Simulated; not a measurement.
# Te8I8, r2SCAN: a self-consistent calculation at fixed positions

Program: an electronic-structure code (development build), plane waves with its own PAW datasets. The cell matches entry 1527660 of the Crystallography Open Database, at 0.987 times its volume per atom.

## Input

Lengths are in Å, energies in eV and positions fractional. Keys for the starting density, mixing and convergence are left out.

```yaml
crystal:
  lattice:
    - [9.91498579, 0.0, 0.0]
    - [-1.77515882, 7.75694801, 0.0]
    - [-0.01854953, -2.08598039, 7.90594164]
  atoms:
    - { symbol: Te, position: [0.19346, 0.50486, 0.50438] }
    - { symbol: Te, position: [0.80654, 0.49514, 0.49562] }
    - { symbol: I, position: [0.17132, 0.80236, 0.34297] }
    - { symbol: I, position: [0.82868, 0.19764, 0.65703] }
    - { symbol: Te, position: [0.28874, 0.7728, 0.81519] }
    - { symbol: Te, position: [0.71126, 0.2272, 0.18481] }
    - { symbol: I, position: [0.06734, 0.20027, 0.18989] }
    - { symbol: I, position: [0.93266, 0.79973, 0.81011] }
    - { symbol: I, position: [0.46158, 0.21294, 0.68258] }
    - { symbol: I, position: [0.53842, 0.78706, 0.31742] }
    - { symbol: Te, position: [0.19005, 0.23142, 0.68554] }
    - { symbol: Te, position: [0.80995, 0.76858, 0.31446] }
    - { symbol: Te, position: [0.20012, 0.50105, 0.97882] }
    - { symbol: Te, position: [0.79988, 0.49895, 0.02118] }
    - { symbol: I, position: [0.5667, 0.78853, 0.81927] }
    - { symbol: I, position: [0.4333, 0.21147, 0.18073] }
kpoints:
  mp_grid: { grid: [2, 3, 3], shift: [0.5, 0.0, 0.0] }
magnetization:
  spin_polarized: false
scf:
  occupations: { method: gaussian, width: 0.1222 }
  lower_state_search: "off"
hamiltonian:
  pseudopotentials: { kind: paw }
  xc: r2scan
basis:
  ecutwfc: 500
```

## Result

- Free energy: -116184.0644 eV per cell, -7261.5040 eV per atom (its zero depends on the PAW datasets)
- Energy extrapolated to zero smearing: -116184.0644 eV per cell
- Valence electrons: 264
- k-points at the start of the run: 9
- Spin: not polarised

Electrons near each atom are the smooth valence density's integral over a sphere (radii in Å: Te 1.40, I 1.40). The spheres may overlap, only waves up to 11 Å⁻¹ are summed, and the values aren't ionic charges.

| Atom | Electrons |
|---|---|
| Te 1 | 13.95 |
| Te 2 | 13.95 |
| I 3 | 15.04 |
| I 4 | 15.04 |
| Te 5 | 13.99 |
| Te 6 | 13.99 |
| I 7 | 15.04 |
| I 8 | 15.04 |
| I 9 | 15.05 |
| I 10 | 15.05 |
| Te 11 | 14.00 |
| Te 12 | 14.00 |
| Te 13 | 13.99 |
| Te 14 | 13.99 |
| I 15 | 15.05 |
| I 16 | 15.05 |

Long-wave Fourier components of the smooth valence density, as its integral over the cell times exp(-iG·r), in electrons:

| h k l | d, Å | Re | Im |
|---|---|---|---|
| 1 0 0 | 9.647 | 7.44 | 0.00 |
| 0 0 1 | 7.906 | -5.49 | 0.00 |
| 0 1 0 | 7.500 | -16.3 | 0.00 |
| 1 -1 0 | 6.721 | -14.9 | 0.00 |
| 1 0 -1 | 6.306 | -19.7 | 0.00 |
| 0 1 -1 | 6.303 | 1.31 | 0.00 |
| 1 0 1 | 5.940 | 9.24 | 0.00 |
| 1 -1 1 | 5.667 | -9.04 | 0.00 |
| 1 1 0 | 5.353 | -20.6 | 0.00 |
| 1 1 -1 | 4.957 | 8.99 | 0.00 |
| 0 1 1 | 4.858 | -3.47 | 0.00 |
| 2 0 0 | 4.824 | -34.1 | 0.00 |
| 1 -1 -1 | 4.707 | 10.3 | 0.00 |
| 2 -1 0 | 4.565 | 37.5 | 0.00 |

This state isn't known to be the ground state.
